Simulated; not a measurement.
# Cu2Sc2O4, r2SCAN: a self-consistent calculation at fixed positions

Program: an electronic-structure code (development build), plane waves with its own PAW datasets. The cell matches entry 4000157 of the Crystallography Open Database, at 0.960 times its volume per atom.

## Input

Lengths are in Å, energies in eV and positions fractional. Keys for the starting density, mixing and convergence are left out.

```yaml
crystal:
  lattice:
    - [3.17318289, 0.0, 0.0]
    - [-1.58659144, 2.74805945, 0.0]
    - [0.0, 0.0, 11.25605309]
  atoms:
    - { symbol: Cu, position: [0.3333, 0.6667, 0.25] }
    - { symbol: Cu, position: [0.6666, 0.3333, 0.75] }
    - { symbol: Sc, position: [0.0, 0.0, 0.0] }
    - { symbol: Sc, position: [0.0, 0.0, 0.5] }
    - { symbol: O, position: [0.3333, 0.6667, 0.08941] }
    - { symbol: O, position: [0.6666, 0.3333, 0.58941] }
    - { symbol: O, position: [0.3333, 0.6667, 0.41059] }
    - { symbol: O, position: [0.6667, 0.3334, 0.91059] }
kpoints:
  mp_grid: { grid: [7, 7, 2], shift: [0.0, 0.0, 0.5] }
magnetization:
  spin_polarized: false
scf:
  occupations: { method: fermi_dirac }
hamiltonian:
  pseudopotentials: { kind: paw }
  xc: r2scan
basis:
  ecutwfc: 500
```

## Result

- Free energy: -19828.3022 eV per cell, -2478.5378 eV per atom (its zero depends on the PAW datasets)
- Energy extrapolated to zero smearing: -19828.3022 eV per cell
- Valence electrons: 84
- k-points at the start of the run: 49
- Spin: not polarised

Electrons near each atom are the smooth valence density's integral over a sphere (radii in Å: Cu 1.40, Sc 1.40, O 0.95). The spheres may overlap, only waves up to 11 Å⁻¹ are summed, and the values aren't ionic charges.

| Atom | Electrons |
|---|---|
| Cu 1 | 19.17 |
| Cu 2 | 19.17 |
| Sc 3 | 10.08 |
| Sc 4 | 10.08 |
| O 5 | 5.84 |
| O 6 | 5.84 |
| O 7 | 5.84 |
| O 8 | 5.84 |

Long-wave Fourier components of the smooth valence density, as its integral over the cell times exp(-iG·r), in electrons:

| h k l | d, Å | Re | Im |
|---|---|---|---|
| 0 0 2 | 5.628 | -7.13 | 0.00 |
| 0 0 4 | 2.814 | 29.5 | 0.00 |
| 0 1 0 | 2.748 | -10.9 | 0.00 |
| 1 0 0 | 2.748 | -10.9 | -0.01 |
| 1 -1 0 | 2.748 | -10.9 | -0.01 |
| 0 1 1 | 2.670 | 31.5 | 0.00 |
| 0 1 -1 | 2.670 | -31.5 | 0.00 |
| 1 0 1 | 2.670 | -31.5 | -0.01 |
| 1 0 -1 | 2.670 | 31.5 | 0.01 |
| 1 -1 1 | 2.670 | 31.5 | 0.01 |
| 1 -1 -1 | 2.670 | -31.5 | -0.01 |
| 0 1 2 | 2.469 | 20.3 | 0.00 |
| 0 1 -2 | 2.469 | 20.3 | 0.00 |
| 1 0 2 | 2.469 | 20.3 | 0.01 |

This state isn't known to be the ground state.
